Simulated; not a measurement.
# Al3Si2Tb2, PBE +U: a self-consistent calculation at fixed positions

Program: an electronic-structure code (development build), plane waves with its own PAW datasets. The cell is a known structure type with other elements put in, at an estimated volume. It was generated, and needn't be a real material.

## Input

Lengths are in Å, energies in eV and positions fractional. Keys for the starting density, mixing and convergence are left out.

```yaml
crystal:
  lattice:
    - [0.0, 4.02591735, 0.0]
    - [5.05928636, -2.01295868, 0.0]
    - [1.23482492, 0.0, -6.46459472]
  atoms:
    - { symbol: Al, position: [0.3058, 0.6116, 0.8655] }
    - { symbol: Al, position: [0.6942, 0.3884, 0.1345] }
    - { symbol: Si, position: [0.0933, 0.1866, 0.3609] }
    - { symbol: Si, position: [0.9067, 0.8134, 0.6391] }
    - { symbol: Al, position: [0.0, 0.0, 0.0] }
    - { symbol: Tb, position: [0.6195, 0.239, 0.6774], spin: 6.0 }
    - { symbol: Tb, position: [0.3805, 0.761, 0.3226], spin: -6.0 }
kpoints:
  mp_grid: { grid: [5, 4, 3], shift: [0.0, 0.0, 0.5] }
magnetization:
  spin_polarized: true
scf:
  occupations: { method: fermi_dirac }
hamiltonian:
  pseudopotentials: { kind: paw }
  xc: pbe
  hubbard:
    projectors: all-electron-ortho-atomic
    sites: [{ species: Tb, l: f, u_eff: 4.83 }]
basis:
  ecutwfc: 420
```

## Result

- Free energy: -22774.7481 eV per cell, -3253.5354 eV per atom (its zero depends on the PAW datasets)
- Energy extrapolated to zero smearing: -22774.7155 eV per cell
- Valence electrons: 55
- k-points at the start of the run: 31
- Spin: collinear
- Total spin moment of the cell: about 0.0 μB

Electrons near each atom are the smooth valence density's integral over a sphere (radii in Å: Al 1.40, Si 1.40, Tb 1.40). The spheres may overlap, only waves up to 11 Å⁻¹ are summed, and the values aren't ionic charges. The spin moments are the program's own, from other spheres that don't overlap.

| Atom | Electrons | Spin moment, μB |
|---|---|---|
| Al 1 | 2.13 | 0.00 |
| Al 2 | 2.13 | 0.00 |
| Si 3 | 3.57 | 0.00 |
| Si 4 | 3.57 | 0.00 |
| Al 5 | 2.09 | 0.00 |
| Tb 6 | 16.86 | 6.07 |
| Tb 7 | 16.86 | -6.07 |

Long-wave Fourier components of the smooth valence density, as its integral over the cell times exp(-iG·r), in electrons:

| h k l | d, Å | Re | Im |
|---|---|---|---|
| 0 0 1 | 6.465 | -13.7 | 0.00 |
| 0 1 0 | 4.969 | 3.19 | 0.00 |
| 0 1 1 | 4.354 | 19.5 | 0.00 |
| 1 0 0 | 3.731 | -16.2 | 0.00 |
| 1 -1 0 | 3.731 | -16.2 | 0.00 |
| 0 1 -1 | 3.625 | -21.9 | 0.00 |
| 1 0 1 | 3.335 | -8.53 | 0.00 |
| 1 -1 -1 | 3.335 | -8.53 | 0.00 |
| 0 0 2 | 3.232 | -14.8 | 0.00 |
| 1 0 -1 | 3.137 | 21.4 | 0.00 |
| 1 -1 1 | 3.137 | 21.4 | 0.00 |
| 0 1 2 | 2.977 | -17.2 | 0.00 |
| 1 1 0 | 2.558 | 12.7 | 0.00 |
| 1 -2 0 | 2.558 | 12.7 | 0.00 |

This state isn't known to be the ground state. An open f shell has many self-consistent states, and a run often ends in a higher one.
